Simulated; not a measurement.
# F6CrRb2Bi2Fe2O6, PBE: a self-consistent calculation at fixed positions

Program: an electronic-structure code (development build), plane waves with its own PAW datasets. The cell is a stack of two films. It was generated, and needn't be a real material.

## Input

Lengths are in Å, energies in eV and positions fractional. Keys for the starting density, mixing and convergence are left out.

```yaml
crystal:
  lattice:
    - [5.912525, -0.006542, -0.001962]
    - [-2.920365, -5.080955, 0.002522]
    - [-0.00344, -0.003153, 10.353174]
  atoms:
    - { symbol: F, position: [0.871626, 0.153267, 0.161816] }
    - { symbol: F, position: [0.740552, 0.890704, 0.37071] }
    - { symbol: F, position: [0.344509, 0.90323, 0.359503] }
    - { symbol: F, position: [0.480165, 0.148127, 0.172666] }
    - { symbol: F, position: [0.745975, 0.314837, 0.371959] }
    - { symbol: F, position: [0.489157, 0.766053, 0.172975] }
    - { symbol: Cr, position: [0.636933, 0.060313, 0.285917] }
    - { symbol: Rb, position: [0.306024, 0.387833, 0.394899] }
    - { symbol: Rb, position: [0.971227, 0.728222, 0.130581] }
    - { symbol: Bi, position: [0.970979, 0.13133, 0.677518] }
    - { symbol: Bi, position: [0.323133, 0.798492, 0.866209] }
    - { symbol: Fe, position: [0.581159, 0.422776, 0.758394] }
    - { symbol: Fe, position: [0.907041, 0.095923, 0.964475] }
    - { symbol: O, position: [0.714873, 0.803273, 0.831243] }
    - { symbol: O, position: [0.862837, 0.480362, 0.644128] }
    - { symbol: O, position: [0.656757, 0.229293, 0.879867] }
    - { symbol: O, position: [0.160662, 0.272436, 0.842198] }
    - { symbol: O, position: [0.341732, 0.068131, 0.696199] }
    - { symbol: O, position: [0.363119, 0.526921, 0.640447] }
kpoints:
  mp_grid: { grid: [4, 4, 2], shift: [0.5, 0.0, 0.5] }
magnetization:
  spin_polarized: false
scf:
  occupations: { method: fermi_dirac }
  lower_state_search: "off"
hamiltonian:
  pseudopotentials: { kind: paw }
  xc: pbe
basis:
  ecutwfc: 420
```

## Result

- Free energy: -51914.5623 eV per cell, -2732.3454 eV per atom (its zero depends on the PAW datasets)
- Energy extrapolated to zero smearing: -51914.1821 eV per cell
- Valence electrons: 172
- k-points at the start of the run: 16
- Spin: not polarised

Electrons near each atom are the smooth valence density's integral over a sphere (radii in Å: F 0.96, Cr 1.40, Rb 1.40, Bi 1.40, Fe 1.40, O 0.95). The spheres may overlap, only waves up to 11 Å⁻¹ are summed, and the values aren't ionic charges.

| Atom | Electrons |
|---|---|
| F 1 | 6.78 |
| F 2 | 6.81 |
| F 3 | 6.79 |
| F 4 | 6.78 |
| F 5 | 6.87 |
| F 6 | 6.73 |
| Cr 7 | 17.87 |
| Rb 8 | 7.48 |
| Rb 9 | 7.48 |
| Bi 10 | 12.83 |
| Bi 11 | 12.57 |
| Fe 12 | 16.07 |
| Fe 13 | 15.79 |
| O 14 | 5.58 |
| O 15 | 5.44 |
| O 16 | 5.57 |
| O 17 | 5.72 |
| O 18 | 5.53 |
| O 19 | 5.49 |

Long-wave Fourier components of the smooth valence density, as its integral over the cell times exp(-iG·r), in electrons:

| h k l | d, Å | Re | Im |
|---|---|---|---|
| 0 0 1 | 10.353 | 12.2 | 13.3 |
| 0 0 2 | 5.177 | -42.4 | 18.3 |
| 1 0 0 | 5.129 | -14.9 | 21.7 |
| 1 -1 0 | 5.093 | -8.62 | 21.6 |
| 0 1 0 | 5.084 | 27.1 | -23.7 |
| 1 0 -1 | 4.597 | -2.20 | -3.06 |
| 1 0 1 | 4.596 | 19.8 | 13.2 |
| 1 -1 -1 | 4.572 | -9.68 | -18.0 |
| 1 -1 1 | 4.569 | 6.36 | 31.9 |
| 0 1 1 | 4.565 | 24.2 | -18.4 |
| 0 1 -1 | 4.562 | 5.75 | 25.9 |
| 1 0 -2 | 3.644 | 29.9 | 8.18 |
| 1 0 2 | 3.643 | 24.1 | -21.1 |
| 1 -1 -2 | 3.632 | 13.8 | 19.6 |

This state isn't known to be the ground state.
